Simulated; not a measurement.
# NaRb3Fe2F8, a composed functional: a self-consistent calculation at fixed positions

Program: an electronic-structure code (development build), plane waves with its own PAW datasets. The cell is a known structure type with other elements put in, at an estimated volume. It was generated, and needn't be a real material.

## Input

Lengths are in Å, energies in eV and positions fractional. Keys for the starting density, mixing and convergence are left out.

```yaml
crystal:
  lattice:
    - [5.91045704, 0.0, 0.0]
    - [-2.95522802, 5.11860838, 0.0]
    - [0.0, 0.0, 7.69326641]
  atoms:
    - { symbol: Na, position: [0.0, 0.0, 0.0] }
    - { symbol: Rb, position: [0.0, 0.0, 0.5] }
    - { symbol: Rb, position: [0.3333, 0.6667, 0.145] }
    - { symbol: Rb, position: [0.6667, 0.3333, 0.855] }
    - { symbol: Fe, position: [0.3333, 0.6667, 0.743] }
    - { symbol: Fe, position: [0.6667, 0.3333, 0.257] }
    - { symbol: F, position: [0.3333, 0.6667, 0.542] }
    - { symbol: F, position: [0.6667, 0.3333, 0.458] }
    - { symbol: F, position: [0.188, 0.812, 0.827] }
    - { symbol: F, position: [0.188, 0.376, 0.827] }
    - { symbol: F, position: [0.624, 0.812, 0.827] }
    - { symbol: F, position: [0.812, 0.188, 0.173] }
    - { symbol: F, position: [0.376, 0.188, 0.173] }
    - { symbol: F, position: [0.812, 0.624, 0.173] }
kpoints:
  mp_grid: { grid: [4, 4, 3], shift: [0.0, 0.0, 0.0] }
magnetization:
  spin_polarized: false
scf:
  occupations: { method: gaussian, width: 0.0172 }
  lower_state_search: "off"
hamiltonian:
  pseudopotentials: { kind: paw }
  xc: { exchange: r2scan, correlation: pbesol }
basis:
  ecutwfc: 500
```

## Result

- Free energy: -26812.9363 eV per cell, -1915.2097 eV per atom (its zero depends on the PAW datasets)
- Energy extrapolated to zero smearing: -26812.9359 eV per cell
- Valence electrons: 124
- k-points at the start of the run: 17
- Spin: not polarised

Electrons near each atom are the smooth valence density's integral over a sphere (radii in Å: Na 1.40, Rb 1.40, Fe 1.40, F 0.96). The spheres may overlap, only waves up to 11 Å⁻¹ are summed, and the values aren't ionic charges.

| Atom | Electrons |
|---|---|
| Na 1 | 8.36 |
| Rb 2 | 7.43 |
| Rb 3 | 7.49 |
| Rb 4 | 7.49 |
| Fe 5 | 20.45 |
| Fe 6 | 20.45 |
| F 7 | 7.00 |
| F 8 | 7.00 |
| F 9 | 6.93 |
| F 10 | 6.93 |
| F 11 | 6.93 |
| F 12 | 6.93 |
| F 13 | 6.93 |
| F 14 | 6.93 |

Long-wave Fourier components of the smooth valence density, as its integral over the cell times exp(-iG·r), in electrons:

| h k l | d, Å | Re | Im |
|---|---|---|---|
| 0 0 1 | 7.693 | 14.8 | 0.00 |
| 1 0 0 | 5.119 | -12.1 | 0.00 |
| 0 1 0 | 5.119 | -12.1 | 0.00 |
| 1 -1 0 | 5.119 | -12.1 | 0.00 |
| 0 1 1 | 4.262 | -25.5 | 0.00 |
| 0 1 -1 | 4.262 | 35.5 | 0.00 |
| 1 0 1 | 4.262 | 35.5 | 0.00 |
| 1 0 -1 | 4.262 | -25.5 | 0.00 |
| 1 -1 1 | 4.262 | -25.5 | 0.00 |
| 1 -1 -1 | 4.262 | 35.5 | 0.00 |
| 0 0 2 | 3.847 | -25.7 | 0.00 |
| 0 1 2 | 3.075 | 21.6 | 0.00 |
| 0 1 -2 | 3.075 | 15.3 | 0.00 |
| 1 0 2 | 3.075 | 15.3 | 0.00 |

This state isn't known to be the ground state.
